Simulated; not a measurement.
# Zr12W4Fe, PBE +U: a self-consistent calculation at fixed positions

Program: an electronic-structure code (development build), plane waves with its own PAW datasets. The cell is a crystal's, with a point defect. It was generated, and needn't be a real material.

## Input

Lengths are in Å, energies in eV and positions fractional. Keys for the starting density, mixing and convergence are left out.

```yaml
crystal:
  lattice:
    - [8.282624, 0.008674, 0.003221]
    - [-4.132434, 7.111859, 3.656124]
    - [0.002733, 0.22574, 6.854654]
  atoms:
    - { symbol: Zr, position: [0.26212, 0.991008, 0.248915], spin: 0.0 }
    - { symbol: Zr, position: [0.252822, 0.025329, 0.748117], spin: 0.0 }
    - { symbol: Zr, position: [0.7534, 0.741731, 0.364816], spin: 0.0 }
    - { symbol: Zr, position: [0.753707, 0.767438, 0.847077], spin: 0.0 }
    - { symbol: Zr, position: [0.988721, 0.247485, 0.112538], spin: 0.0 }
    - { symbol: Zr, position: [0.99646, 0.237926, 0.640392], spin: 0.0 }
    - { symbol: W, position: [0.334525, 0.667714, 0.434662], spin: 1.0 }
    - { symbol: W, position: [0.319309, 0.649611, 0.934006], spin: 1.0 }
    - { symbol: W, position: [0.660413, 0.31807, 0.087381], spin: 1.0 }
    - { symbol: W, position: [0.670592, 0.334038, 0.558271], spin: 1.0 }
    - { symbol: Fe, position: [0.977929, 0.985424, 0.513928], spin: 4.0 }
    - { symbol: Zr, position: [0.645938, 0.004858, 0.971033], spin: 0.0 }
    - { symbol: Zr, position: [0.613314, 0.001646, 0.521235], spin: 0.0 }
    - { symbol: Zr, position: [0.381712, 0.409949, 0.307131], spin: 0.0 }
    - { symbol: Zr, position: [0.398918, 0.414236, 0.774958], spin: 0.0 }
    - { symbol: Zr, position: [0.987005, 0.565579, 0.19955], spin: 0.0 }
    - { symbol: Zr, position: [0.000605, 0.581341, 0.698466], spin: 0.0 }
kpoints:
  mp_grid: { grid: [3, 3, 3], shift: [0.5, 0.5, 0.5] }
magnetization:
  spin_polarized: true
scf:
  occupations: { method: fermi_dirac, width: 0.047 }
hamiltonian:
  pseudopotentials: { kind: paw }
  xc: pbe
  hubbard:
    projectors: all-electron-ortho-atomic
    sites: [{ species: Fe, l: d, u_eff: 3.96 }]
basis:
  ecutwfc: 420
```

## Result

- Free energy: -96216.0513 eV per cell, -5659.7677 eV per atom (its zero depends on the PAW datasets)
- Energy extrapolated to zero smearing: -96215.9602 eV per cell
- Valence electrons: 216
- k-points at the start of the run: 14
- Spin: collinear

Electrons near each atom are the smooth valence density's integral over a sphere (radii in Å: Zr 1.40, W 1.40, Fe 1.40). The spheres may overlap, only waves up to 11 Å⁻¹ are summed, and the values aren't ionic charges. The spin moments are the program's own, from other spheres that don't overlap.

| Atom | Electrons | Spin moment, μB |
|---|---|---|
| Zr 1 | 9.88 | -0.04 |
| Zr 2 | 9.89 | -0.08 |
| Zr 3 | 9.93 | -0.08 |
| Zr 4 | 10.14 | -0.15 |
| Zr 5 | 10.01 | -0.08 |
| Zr 6 | 10.06 | -0.08 |
| W 7 | 12.27 | -0.05 |
| W 8 | 12.25 | -0.02 |
| W 9 | 12.18 | 0.02 |
| W 10 | 12.26 | -0.03 |
| Fe 11 | 15.88 | 2.27 |
| Zr 12 | 10.04 | 0.02 |
| Zr 13 | 10.03 | -0.05 |
| Zr 14 | 10.00 | -0.02 |
| Zr 15 | 10.02 | 0.01 |
| Zr 16 | 10.03 | 0.02 |
| Zr 17 | 9.99 | -0.02 |

Eigenvalues of the Hubbard occupation matrices (spin up; spin down):

- Fe 11 3d: 0.90 0.91 0.91 0.94 0.95; 0.16 0.19 0.26 0.75 0.81

Long-wave Fourier components of the smooth valence density, as its integral over the cell times exp(-iG·r), in electrons:

| h k l | d, Å | Re | Im |
|---|---|---|---|
| 1 0 0 | 7.133 | 1.62 | 5.21 |
| 1 -1 0 | 7.120 | -1.81 | 9.36 |
| 0 1 0 | 6.992 | -3.20 | -3.03 |
| 0 1 1 | 6.313 | -12.1 | 2.71 |
| 0 0 1 | 5.993 | -17.3 | 4.90 |
| 1 0 1 | 5.277 | -10.3 | 0.53 |
| 1 -1 -1 | 5.274 | -10.6 | -1.74 |
| 1 1 1 | 4.322 | -16.2 | -2.89 |
| 1 -2 -1 | 4.314 | -7.31 | -3.72 |
| 2 -1 0 | 4.141 | 10.8 | -0.79 |
| 1 0 -1 | 4.114 | -8.53 | -2.58 |
| 1 -1 1 | 4.111 | -19.3 | 7.26 |
| 1 1 0 | 4.066 | 15.7 | 8.45 |
| 1 -2 0 | 4.059 | 20.7 | -3.16 |

This state isn't known to be the ground state.
